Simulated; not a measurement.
# Ba2Dy2Zn2Se6, r2SCAN: a self-consistent calculation at fixed positions

Program: an electronic-structure code (development build), plane waves with its own PAW datasets. The cell is a known structure type with other elements put in, at an estimated volume. It was generated, and needn't be a real material.

## Input

Lengths are in Å, energies in eV and positions fractional. Keys for the starting density, mixing and convergence are left out.

```yaml
crystal:
  lattice:
    - [4.210567, 0.0, 0.0]
    - [2.105284, -6.991027, 0.0]
    - [0.0, 0.0, -10.737204]
  atoms:
    - { symbol: Ba, position: [0.74636, 0.50728, 0.75] }
    - { symbol: Ba, position: [0.25364, 0.49272, 0.25] }
    - { symbol: Dy, position: [0.0, 0.0, 0.0] }
    - { symbol: Dy, position: [0.0, 0.0, 0.5] }
    - { symbol: Zn, position: [0.46756, 0.06488, 0.75] }
    - { symbol: Zn, position: [0.53244, 0.93512, 0.25] }
    - { symbol: Se, position: [0.36362, 0.27276, 0.93771] }
    - { symbol: Se, position: [0.63638, 0.72724, 0.43771] }
    - { symbol: Se, position: [0.63638, 0.72724, 0.06229] }
    - { symbol: Se, position: [0.36362, 0.27276, 0.56229] }
    - { symbol: Se, position: [0.06933, 0.86134, 0.75] }
    - { symbol: Se, position: [0.93067, 0.13866, 0.25] }
kpoints:
  mp_grid: { grid: [5, 3, 2], shift: [0.0, 0.0, 0.5] }
magnetization:
  spin_polarized: false
scf:
  occupations: { method: fermi_dirac }
  lower_state_search: standard
hamiltonian:
  pseudopotentials: { kind: paw }
  xc: r2scan
basis:
  ecutwfc: 500
```

## Result

- Free energy: -72697.5757 eV per cell, -6058.1313 eV per atom (its zero depends on the PAW datasets)
- Energy extrapolated to zero smearing: -72697.2222 eV per cell
- Valence electrons: 180
- k-points at the start of the run: 8
- Spin: not polarised

Electrons near each atom are the smooth valence density's integral over a sphere (radii in Å: Ba 1.40, Dy 1.40, Zn 1.40, Se 1.40). The spheres may overlap, only waves up to 11 Å⁻¹ are summed, and the values aren't ionic charges.

| Atom | Electrons |
|---|---|
| Ba 1 | 7.34 |
| Ba 2 | 7.34 |
| Dy 3 | 17.84 |
| Dy 4 | 17.84 |
| Zn 5 | 11.32 |
| Zn 6 | 11.32 |
| Se 7 | 15.14 |
| Se 8 | 15.14 |
| Se 9 | 15.14 |
| Se 10 | 15.14 |
| Se 11 | 15.22 |
| Se 12 | 15.22 |

Long-wave Fourier components of the smooth valence density, as its integral over the cell times exp(-iG·r), in electrons:

| h k l | d, Å | Re | Im |
|---|---|---|---|
| 0 1 0 | 6.991 | 51.1 | 0.00 |
| 0 1 1 | 5.859 | 7.62 | 0.00 |
| 0 1 -1 | 5.859 | -7.62 | 0.00 |
| 0 0 2 | 5.369 | 11.1 | 0.00 |
| 0 1 2 | 4.258 | 1.74 | 0.00 |
| 0 1 -2 | 4.258 | 1.74 | 0.00 |
| 1 1 0 | 4.032 | 0.63 | 0.00 |
| 1 0 0 | 4.032 | 0.63 | 0.00 |
| 1 1 1 | 3.774 | -19.1 | 0.00 |
| 1 1 -1 | 3.774 | 19.1 | 0.00 |
| 1 0 1 | 3.774 | 19.1 | 0.00 |
| 1 0 -1 | 3.774 | -19.1 | 0.00 |
| 0 2 0 | 3.495 | -1.11 | 0.00 |
| 0 2 1 | 3.324 | -14.5 | 0.00 |

This state isn't known to be the ground state.
